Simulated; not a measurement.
# TbPt3, PBE: a self-consistent calculation at fixed positions

Program: an electronic-structure code (development build), plane waves with its own PAW datasets. The cell is disordered. It was generated, and needn't be a real material.

## Input

Lengths are in Å, energies in eV and positions fractional. Keys for the starting density, mixing and convergence are left out.

```yaml
crystal:
  lattice:
    - [4.195467, 0.172033, -0.334341]
    - [0.301281, 4.396344, 0.510301]
    - [-0.038669, -0.636937, 4.228622]
  atoms:
    - { symbol: Tb, position: [0.296886, 0.803711, 0.436799] }
    - { symbol: Pt, position: [0.152853, 0.241466, 0.931204] }
    - { symbol: Pt, position: [0.842927, 0.762689, 0.895247] }
    - { symbol: Pt, position: [0.694042, 0.260954, 0.280176] }
kpoints:
  mp_grid: { grid: [4, 4, 4], shift: [0.5, 0.0, 0.5] }
magnetization:
  spin_polarized: false
scf:
  occupations: { method: fermi_dirac }
  lower_state_search: "off"
hamiltonian:
  pseudopotentials: { kind: paw }
  xc: pbe
basis:
  ecutwfc: 420
```

## Result

- Free energy: -47509.3972 eV per cell, -11877.3493 eV per atom (its zero depends on the PAW datasets)
- Energy extrapolated to zero smearing: -47508.9560 eV per cell
- Valence electrons: 73
- k-points at the start of the run: 32
- Spin: not polarised

Electrons near each atom are the smooth valence density's integral over a sphere (radii in Å: Tb 1.40, Pt 1.40). The spheres may overlap, only waves up to 11 Å⁻¹ are summed, and the values aren't ionic charges.

| Atom | Electrons |
|---|---|
| Tb 1 | 16.97 |
| Pt 2 | 17.10 |
| Pt 3 | 17.04 |
| Pt 4 | 16.99 |

Long-wave Fourier components of the smooth valence density, as the integral over the cell of the density times exp(-iG·r), in electrons:

| h k l | d, Å | Re | Im |
|---|---|---|---|
| 0 1 0 | 4.413 | 5.79 | -0.26 |
| 0 0 1 | 4.256 | 7.59 | -4.89 |
| 1 0 0 | 4.174 | 6.52 | -0.57 |
| 1 1 0 | 3.190 | 2.79 | -3.94 |
| 1 0 -1 | 3.125 | 10.6 | -4.05 |
| 0 1 -1 | 3.103 | 6.50 | -9.58 |
| 0 1 1 | 3.025 | -10.8 | -9.37 |
| 1 -1 0 | 2.897 | -2.76 | -4.39 |
| 1 0 1 | 2.854 | 17.2 | 17.9 |
| 1 1 -1 | 2.667 | -21.5 | 24.6 |
| 1 1 1 | 2.451 | -21.2 | -14.0 |
| 1 -1 -1 | 2.448 | 26.0 | -17.3 |
| 1 -1 1 | 2.345 | 19.1 | 19.9 |
| 0 2 0 | 2.206 | -29.1 | 6.84 |

This state isn't known to be the ground state. Spin polarisation was switched off, and a magnetic state may lie much lower.
